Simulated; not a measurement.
# SO4Zn, PBE: a self-consistent calculation at fixed positions

Program: an electronic-structure code (development build), plane waves with its own PAW datasets. The cell is a known structure type with other elements put in, at an estimated volume, with no exact symmetry. It was generated, and needn't be a real material.

## Input

Lengths are in Å, energies in eV and positions fractional. Keys for the starting density, mixing and convergence are left out.

```yaml
crystal:
  lattice:
    - [0.07146827, 3.65692427, 3.74491741]
    - [3.68198906, -0.03443465, 3.85081931]
    - [3.62019391, 3.70103203, 0.0273605]
  atoms:
    - { symbol: S, position: [0.970869, 0.034862, 0.983957] }
    - { symbol: O, position: [0.876772, 0.852208, 0.909996] }
    - { symbol: O, position: [0.882914, 0.892188, 0.336571] }
    - { symbol: O, position: [0.375601, 0.857745, 0.870482] }
    - { symbol: O, position: [0.884182, 0.343099, 0.877181] }
    - { symbol: Zn, position: [0.747743, 0.751851, 0.750432] }
kpoints:
  mp_grid: { grid: [4, 4, 4], shift: [0.5, 0.5, 0.5] }
magnetization:
  spin_polarized: false
scf:
  occupations: { method: fermi_dirac }
  lower_state_search: "off"
hamiltonian:
  pseudopotentials: { kind: paw }
  xc: pbe
basis:
  ecutwfc: 420
```

## Result

- Free energy: -6484.6416 eV per cell, -1080.7736 eV per atom (its zero depends on the PAW datasets)
- Energy extrapolated to zero smearing: -6484.6416 eV per cell
- Valence electrons: 42
- k-points at the start of the run: 32
- Spin: not polarised

Electrons near each atom are the smooth valence density's integral over a sphere (radii in Å: S 1.32, O 0.95, Zn 1.40). The spheres may overlap, only waves up to 11 Å⁻¹ are summed, and the values aren't ionic charges.

| Atom | Electrons |
|---|---|
| S 1 | 9.54 |
| O 2 | 5.99 |
| O 3 | 6.00 |
| O 4 | 5.96 |
| O 5 | 6.20 |
| Zn 6 | 14.29 |

Long-wave Fourier components of the smooth valence density, as its integral over the cell times exp(-iG·r), in electrons:

| h k l | d, Å | Re | Im |
|---|---|---|---|
| 0 1 0 | 4.345 | 11.4 | 16.4 |
| 1 1 1 | 4.294 | 12.5 | -15.2 |
| 0 0 1 | 4.250 | 12.5 | 15.7 |
| 1 0 0 | 4.184 | 10.9 | 17.1 |
| 1 1 0 | 3.782 | -4.79 | -0.13 |
| 1 0 1 | 3.696 | -3.70 | 0.51 |
| 0 1 1 | 3.614 | -4.93 | -0.03 |
| 0 1 -1 | 2.671 | 9.52 | 1.68 |
| 1 2 1 | 2.661 | 9.57 | -1.11 |
| 2 1 1 | 2.616 | 9.38 | 0.84 |
| 1 1 2 | 2.588 | 9.63 | 1.29 |
| 1 -1 0 | 2.580 | 9.21 | 2.03 |
| 1 0 -1 | 2.567 | 9.31 | 2.22 |
| 1 2 0 | 2.302 | -4.12 | -2.97 |

This state isn't known to be the ground state.
